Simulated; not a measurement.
# C15, PBE: a self-consistent calculation at fixed positions

Program: an electronic-structure code (development build), plane waves with its own PAW datasets. The cell is a crystal's, with a point defect. It was generated, and needn't be a real material.

## Input

Lengths are in Å, energies in eV and positions fractional. Keys for the starting density, mixing and convergence are left out.

```yaml
crystal:
  lattice:
    - [0.0, 3.56599409, 3.56599409]
    - [3.56599409, 0.0, 3.56599409]
    - [3.56599409, 3.56599409, 0.0]
  atoms:
    - { symbol: C, position: [0.0, 0.0, 0.5] }
    - { symbol: C, position: [0.0, 0.5, 0.0] }
    - { symbol: C, position: [0.0, 0.5, 0.5] }
    - { symbol: C, position: [0.5, 0.0, 0.0] }
    - { symbol: C, position: [0.5, 0.0, 0.5] }
    - { symbol: C, position: [0.5, 0.5, 0.0] }
    - { symbol: C, position: [0.5, 0.5, 0.5] }
    - { symbol: C, position: [0.132519236, 0.132519236, 0.132519236], spin: 0.75 }
    - { symbol: C, position: [0.132519236, 0.132519236, 0.602442291], spin: 0.75 }
    - { symbol: C, position: [0.132519236, 0.602442291, 0.132519236], spin: 0.75 }
    - { symbol: C, position: [0.125, 0.625, 0.625] }
    - { symbol: C, position: [0.602442291, 0.132519236, 0.132519236], spin: 0.75 }
    - { symbol: C, position: [0.625, 0.125, 0.625] }
    - { symbol: C, position: [0.625, 0.625, 0.125] }
    - { symbol: C, position: [0.625, 0.625, 0.625] }
kpoints:
  mp_grid: { grid: [5, 5, 5], shift: [0.0, 0.0, 0.0] }
magnetization:
  spin_polarized: true
scf:
  occupations: { method: gaussian, width: 0.0665 }
hamiltonian:
  pseudopotentials: { kind: paw }
  xc: pbe
basis:
  ecutwfc: 420
total_charge: -1
```

## Result

- Free energy: -3742.8761 eV per cell, -249.5251 eV per atom (its zero depends on the PAW datasets)
- Energy extrapolated to zero smearing: -3742.8734 eV per cell
- Valence electrons: 61
- k-points at the start of the run: 10
- Spin: collinear
- Total spin moment of the cell: about 0.7 μB

Electrons near each atom are the smooth valence density's integral over a sphere (radii in Å: C 1.06). The spheres may overlap, only waves up to 11 Å⁻¹ are summed, and the values aren't ionic charges. The spin moments are the program's own, from other spheres that don't overlap.

| Atom | Electrons | Spin moment, μB |
|---|---|---|
| C 1 | 4.79 | 0.00 |
| C 2 | 4.79 | 0.00 |
| C 3 | 4.79 | 0.00 |
| C 4 | 4.79 | 0.00 |
| C 5 | 4.79 | 0.00 |
| C 6 | 4.79 | 0.00 |
| C 7 | 4.74 | 0.00 |
| C 8 | 4.52 | 0.08 |
| C 9 | 4.52 | 0.08 |
| C 10 | 4.52 | 0.08 |
| C 11 | 4.73 | 0.01 |
| C 12 | 4.52 | 0.08 |
| C 13 | 4.73 | 0.01 |
| C 14 | 4.73 | 0.01 |
| C 15 | 4.73 | 0.01 |

Long-wave Fourier components of the smooth valence density, as its integral over the cell times exp(-iG·r), in electrons:

| h k l | d, Å | Re | Im |
|---|---|---|---|
| 0 0 1 | 4.118 | -3.30 | -0.66 |
| 0 1 0 | 4.118 | -3.30 | -0.66 |
| 1 0 0 | 4.118 | -3.30 | -0.66 |
| 1 1 1 | 4.118 | -3.30 | 0.66 |
| 0 1 1 | 3.566 | -3.56 | 0.00 |
| 1 0 1 | 3.566 | -3.56 | 0.00 |
| 1 1 0 | 3.566 | -3.56 | 0.00 |
| 0 1 -1 | 2.522 | -1.71 | 0.00 |
| 1 0 -1 | 2.522 | -1.71 | 0.00 |
| 1 1 2 | 2.522 | -1.71 | 0.00 |
| 1 2 1 | 2.522 | -1.71 | 0.00 |
| 1 -1 0 | 2.522 | -1.71 | 0.00 |
| 2 1 1 | 2.522 | -1.71 | 0.00 |
| 0 1 2 | 2.150 | -1.49 | 0.21 |

This state isn't known to be the ground state.
